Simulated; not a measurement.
# Ca2Ir2O6, r2SCAN: a self-consistent calculation at fixed positions

Program: an electronic-structure code (development build), plane waves with its own PAW datasets. The cell matches entry 9010357 of the Crystallography Open Database, at 0.990 times its volume per atom.

## Input

Lengths are in Å, energies in eV and positions fractional. Keys for the starting density, mixing and convergence are left out.

```yaml
crystal:
  lattice:
    - [3.125783, 0.0, 0.0]
    - [1.562891, -4.924968, 0.0]
    - [0.0, 0.0, -7.274229]
  atoms:
    - { symbol: Ca, position: [0.25035, 0.4993, 0.75] }
    - { symbol: Ca, position: [0.74965, 0.5007, 0.25] }
    - { symbol: Ir, position: [0.0, 0.0, 0.0] }
    - { symbol: Ir, position: [0.0, 0.0, 0.5] }
    - { symbol: O, position: [0.92505, 0.1499, 0.75] }
    - { symbol: O, position: [0.07495, 0.8501, 0.25] }
    - { symbol: O, position: [0.62719, 0.74562, 0.94964] }
    - { symbol: O, position: [0.37281, 0.25438, 0.44964] }
    - { symbol: O, position: [0.37281, 0.25438, 0.05036] }
    - { symbol: O, position: [0.62719, 0.74562, 0.55036] }
kpoints:
  mp_grid: { grid: [6, 4, 3], shift: [0.5, 0.5, 0.5] }
magnetization:
  spin_polarized: false
scf:
  occupations: { method: fermi_dirac, width: 0.0119 }
  lower_state_search: "off"
hamiltonian:
  pseudopotentials: { kind: paw }
  xc: r2scan
basis:
  ecutwfc: 500
```

## Result

- Free energy: -30955.5419 eV per cell, -3095.5542 eV per atom (its zero depends on the PAW datasets)
- Energy extrapolated to zero smearing: -30955.5381 eV per cell
- Valence electrons: 90
- k-points at the start of the run: 24
- Spin: not polarised

Electrons near each atom are the smooth valence density's integral over a sphere (radii in Å: Ca 1.40, Ir 1.40, O 0.95). The spheres may overlap, only waves up to 11 Å⁻¹ are summed, and the values aren't ionic charges.

| Atom | Electrons |
|---|---|
| Ca 1 | 8.62 |
| Ca 2 | 8.62 |
| Ir 3 | 16.49 |
| Ir 4 | 16.49 |
| O 5 | 5.80 |
| O 6 | 5.80 |
| O 7 | 5.75 |
| O 8 | 5.75 |
| O 9 | 5.75 |
| O 10 | 5.75 |

Long-wave Fourier components of the smooth valence density, as its integral over the cell times exp(-iG·r), in electrons:

| h k l | d, Å | Re | Im |
|---|---|---|---|
| 0 1 0 | 4.925 | 17.4 | 0.00 |
| 0 1 1 | 4.078 | 1.92 | 0.00 |
| 0 1 -1 | 4.078 | -1.92 | 0.00 |
| 0 0 2 | 3.637 | 16.0 | 0.00 |
| 1 0 0 | 2.979 | 14.9 | 0.00 |
| 1 1 0 | 2.979 | 14.9 | 0.00 |
| 0 1 2 | 2.926 | 24.5 | 0.00 |
| 0 1 -2 | 2.926 | 24.5 | 0.00 |
| 1 0 1 | 2.757 | 2.83 | 0.00 |
| 1 0 -1 | 2.757 | -2.83 | 0.00 |
| 1 1 1 | 2.757 | -2.83 | 0.00 |
| 1 1 -1 | 2.757 | 2.83 | 0.00 |
| 0 2 0 | 2.462 | 7.16 | 0.00 |
| 0 2 1 | 2.333 | 6.97 | 0.00 |

This state isn't known to be the ground state.
